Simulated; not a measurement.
# Cd6Mo2S8, a composed functional: a self-consistent calculation at fixed positions

Program: an electronic-structure code (development build), plane waves with its own PAW datasets. The cell is a known structure type with other elements put in, at an estimated volume. It was generated, and needn't be a real material.

## Input

Lengths are in Å, energies in eV and positions fractional. Keys for the starting density, mixing and convergence are left out.

```yaml
crystal:
  lattice:
    - [8.135537, 0.0, 0.0]
    - [0.0, 7.047321, 0.0]
    - [0.0, 0.0, 6.598245]
  atoms:
    - { symbol: Cd, position: [0.2512, 0.8455, 0.6592] }
    - { symbol: Cd, position: [0.2488, 0.1545, 0.1592] }
    - { symbol: Cd, position: [0.7488, 0.8455, 0.6592] }
    - { symbol: Cd, position: [0.7512, 0.1545, 0.1592] }
    - { symbol: Cd, position: [0.0, 0.3205, 0.6775] }
    - { symbol: Cd, position: [0.5, 0.6795, 0.1775] }
    - { symbol: Mo, position: [0.0, 0.674, 0.16] }
    - { symbol: Mo, position: [0.5, 0.326, 0.66] }
    - { symbol: S, position: [0.752, 0.842, 0.025] }
    - { symbol: S, position: [0.748, 0.158, 0.525] }
    - { symbol: S, position: [0.248, 0.842, 0.025] }
    - { symbol: S, position: [0.252, 0.158, 0.525] }
    - { symbol: S, position: [0.0, 0.295, 0.104] }
    - { symbol: S, position: [0.5, 0.705, 0.604] }
    - { symbol: S, position: [0.0, 0.68, 0.59] }
    - { symbol: S, position: [0.5, 0.32, 0.09] }
kpoints:
  mp_grid: { grid: [3, 3, 3], shift: [0.5, 0.0, 0.0] }
magnetization:
  spin_polarized: false
scf:
  occupations: { method: gaussian, width: 0.265 }
  lower_state_search: "off"
hamiltonian:
  pseudopotentials: { kind: paw }
  xc: { exchange: { rpbe: 0.74, rpw86: 0.26 }, correlation: pbesol }
basis:
  ecutwfc: 420
```

## Result

- Free energy: -66938.7211 eV per cell, -4183.6701 eV per atom (its zero depends on the PAW datasets)
- Energy extrapolated to zero smearing: -66938.5250 eV per cell
- Valence electrons: 196
- k-points at the start of the run: 8
- Spin: not polarised

Electrons near each atom are the smooth valence density's integral over a sphere (radii in Å: Cd 1.40, Mo 1.40, S 1.32). The spheres may overlap, only waves up to 11 Å⁻¹ are summed, and the values aren't ionic charges.

| Atom | Electrons |
|---|---|
| Cd 1 | 19.11 |
| Cd 2 | 19.11 |
| Cd 3 | 19.11 |
| Cd 4 | 19.11 |
| Cd 5 | 18.68 |
| Cd 6 | 18.68 |
| Mo 7 | 12.31 |
| Mo 8 | 12.31 |
| S 9 | 5.51 |
| S 10 | 5.51 |
| S 11 | 5.51 |
| S 12 | 5.51 |
| S 13 | 5.54 |
| S 14 | 5.54 |
| S 15 | 5.42 |
| S 16 | 5.42 |

Long-wave Fourier components of the smooth valence density, as its integral over the cell times exp(-iG·r), in electrons:

| h k l | d, Å | Re | Im |
|---|---|---|---|
| 0 1 0 | 7.047 | 18.4 | 0.00 |
| 1 1 0 | 5.327 | 0.00 | -11.9 |
| 1 -1 0 | 5.327 | 0.00 | 11.9 |
| 1 0 1 | 5.125 | -3.06 | 10.8 |
| 1 0 -1 | 5.125 | -3.06 | -10.8 |
| 0 1 1 | 4.817 | -10.4 | -5.17 |
| 0 1 -1 | 4.817 | 10.4 | -5.17 |
| 1 1 1 | 4.145 | 2.43 | -5.23 |
| 1 1 -1 | 4.145 | 2.43 | 5.23 |
| 1 -1 1 | 4.145 | 2.43 | -5.23 |
| 1 -1 -1 | 4.145 | 2.43 | 5.23 |
| 2 0 0 | 4.068 | -11.7 | 0.00 |
| 0 2 0 | 3.524 | -66.0 | 0.00 |
| 2 1 0 | 3.523 | -66.4 | 0.00 |

This state isn't known to be the ground state.
